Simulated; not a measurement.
# Pr2Fe2Si4, r2SCAN: a self-consistent calculation at fixed positions

Program: an electronic-structure code (development build), plane waves with its own PAW datasets. The cell is disordered. It was generated, and needn't be a real material.

## Input

Lengths are in Å, energies in eV and positions fractional. Keys for the starting density, mixing and convergence are left out.

```yaml
crystal:
  lattice:
    - [5.817026, -0.64733, -0.159263]
    - [-0.266266, 4.991512, -0.046355]
    - [0.042701, -0.166897, 4.992696]
  atoms:
    - { symbol: Pr, position: [0.252536, 0.042574, 0.090295] }
    - { symbol: Pr, position: [0.867897, 0.850674, 0.578507] }
    - { symbol: Fe, position: [0.192791, 0.518844, 0.799385] }
    - { symbol: Fe, position: [0.566535, 0.352378, 0.720616] }
    - { symbol: Si, position: [0.653109, 0.711802, 0.060225] }
    - { symbol: Si, position: [0.999133, 0.368413, 0.38896] }
    - { symbol: Si, position: [0.781775, 0.159212, 0.044659] }
    - { symbol: Si, position: [0.399941, 0.895155, 0.586135] }
kpoints:
  mp_grid: { grid: [3, 4, 4], shift: [0.5, 0.0, 0.0] }
magnetization:
  spin_polarized: false
scf:
  occupations: { method: fermi_dirac, width: 0.0202 }
  lower_state_search: standard
hamiltonian:
  pseudopotentials: { kind: paw }
  xc: r2scan
basis:
  ecutwfc: 500
```

## Result

- Free energy: -25419.9474 eV per cell, -3177.4934 eV per atom (its zero depends on the PAW datasets)
- Energy extrapolated to zero smearing: -25419.9334 eV per cell
- Valence electrons: 74
- k-points at the start of the run: 26
- Spin: not polarised

Electrons near each atom are the smooth valence density's integral over a sphere (radii in Å: Pr 1.40, Fe 1.40, Si 1.40). The spheres may overlap, only waves up to 11 Å⁻¹ are summed, and the values aren't ionic charges.

| Atom | Electrons |
|---|---|
| Pr 1 | 10.64 |
| Pr 2 | 10.71 |
| Fe 3 | 15.71 |
| Fe 4 | 15.79 |
| Si 5 | 3.47 |
| Si 6 | 3.58 |
| Si 7 | 3.74 |
| Si 8 | 3.50 |

Long-wave Fourier components of the smooth valence density, as its integral over the cell times exp(-iG·r), in electrons:

| h k l | d, Å | Re | Im |
|---|---|---|---|
| 1 0 0 | 5.775 | -2.04 | -6.82 |
| 0 0 1 | 4.990 | 2.01 | 24.7 |
| 0 1 0 | 4.927 | -6.91 | -4.53 |
| 1 -1 0 | 4.094 | 3.77 | -5.97 |
| 1 0 -1 | 3.818 | -3.16 | -5.19 |
| 1 0 1 | 3.735 | -0.30 | -18.0 |
| 0 1 -1 | 3.590 | -3.83 | 15.6 |
| 1 1 0 | 3.477 | 3.52 | 15.0 |
| 0 1 1 | 3.428 | 3.60 | -23.1 |
| 1 -1 1 | 3.201 | -4.56 | 0.58 |
| 1 -1 -1 | 3.131 | -3.74 | 2.37 |
| 1 1 -1 | 2.917 | 19.5 | -13.2 |
| 2 0 0 | 2.888 | -6.75 | -9.90 |
| 1 1 1 | 2.793 | -22.4 | 2.41 |

This state isn't known to be the ground state.
